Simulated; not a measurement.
# K4O6Pb4, r2SCAN: a self-consistent calculation at fixed positions

Program: an electronic-structure code (development build), plane waves with its own PAW datasets. The cell is disordered. It was generated, and needn't be a real material.

## Input

Lengths are in Å, energies in eV and positions fractional. Keys for the starting density, mixing and convergence are left out.

```yaml
crystal:
  lattice:
    - [6.639189, 0.400071, 0.411687]
    - [-0.109617, 7.617766, 0.94005]
    - [0.242367, -0.573383, 6.119157]
  atoms:
    - { symbol: K, position: [0.069484, 0.863073, 0.124964] }
    - { symbol: K, position: [0.5564, 0.782885, 0.303419] }
    - { symbol: K, position: [0.692224, 0.584544, 0.796437] }
    - { symbol: K, position: [0.482247, 0.029167, 0.788911] }
    - { symbol: O, position: [0.227039, 0.336512, 0.419742] }
    - { symbol: O, position: [0.430326, 0.351766, 0.001506] }
    - { symbol: O, position: [0.458884, 0.343849, 0.570392] }
    - { symbol: O, position: [0.317239, 0.516415, 0.206738] }
    - { symbol: O, position: [0.900044, 0.313822, 0.585154] }
    - { symbol: O, position: [0.297548, 0.070856, 0.35945] }
    - { symbol: Pb, position: [0.012997, 0.016894, 0.615514] }
    - { symbol: Pb, position: [0.838761, 0.213489, 0.988205] }
    - { symbol: Pb, position: [0.15507, 0.427123, 0.789289] }
    - { symbol: Pb, position: [0.949958, 0.477904, 0.257368] }
kpoints:
  mp_grid: { grid: [3, 3, 3], shift: [0.5, 0.0, 0.0] }
magnetization:
  spin_polarized: false
scf:
  occupations: { method: fermi_dirac, width: 0.027 }
  lower_state_search: "off"
hamiltonian:
  pseudopotentials: { kind: paw }
  xc: r2scan
basis:
  ecutwfc: 500
```

## Result

- Free energy: -57248.8358 eV per cell, -4089.2026 eV per atom (its zero depends on the PAW datasets)
- Energy extrapolated to zero smearing: -57248.8239 eV per cell
- Valence electrons: 128
- k-points at the start of the run: 14
- Spin: not polarised

Electrons near each atom are the smooth valence density's integral over a sphere (radii in Å: K 1.40, O 0.95, Pb 1.40). The spheres may overlap, only waves up to 11 Å⁻¹ are summed, and the values aren't ionic charges.

| Atom | Electrons |
|---|---|
| K 1 | 7.92 |
| K 2 | 7.85 |
| K 3 | 7.88 |
| K 4 | 7.87 |
| O 5 | 5.35 |
| O 6 | 5.38 |
| O 7 | 5.37 |
| O 8 | 5.36 |
| O 9 | 5.57 |
| O 10 | 5.41 |
| Pb 11 | 12.03 |
| Pb 12 | 12.14 |
| Pb 13 | 12.02 |
| Pb 14 | 12.06 |

Long-wave Fourier components of the smooth valence density, as the integral over the cell of the density times exp(-iG·r), in electrons:

| h k l | d, Å | Re | Im |
|---|---|---|---|
| 0 1 0 | 7.663 | -12.9 | -26.3 |
| 1 0 0 | 6.625 | 16.6 | -8.14 |
| 0 0 1 | 6.121 | 0.60 | 2.94 |
| 1 1 0 | 5.142 | -5.37 | -6.18 |
| 1 -1 0 | 4.891 | 3.59 | 9.70 |
| 0 1 1 | 4.839 | 7.84 | 6.30 |
| 0 1 -1 | 4.728 | -18.9 | -3.88 |
| 1 0 1 | 4.722 | -7.17 | 8.01 |
| 1 0 -1 | 4.300 | 4.75 | 9.16 |
| 1 1 1 | 4.122 | 6.78 | 11.8 |
| 1 -1 1 | 3.926 | -13.5 | 7.42 |
| 0 2 0 | 3.832 | 16.6 | 17.0 |
| 1 1 -1 | 3.776 | 11.1 | 4.77 |
| 1 -1 -1 | 3.724 | -8.76 | -4.34 |

This state isn't known to be the ground state.
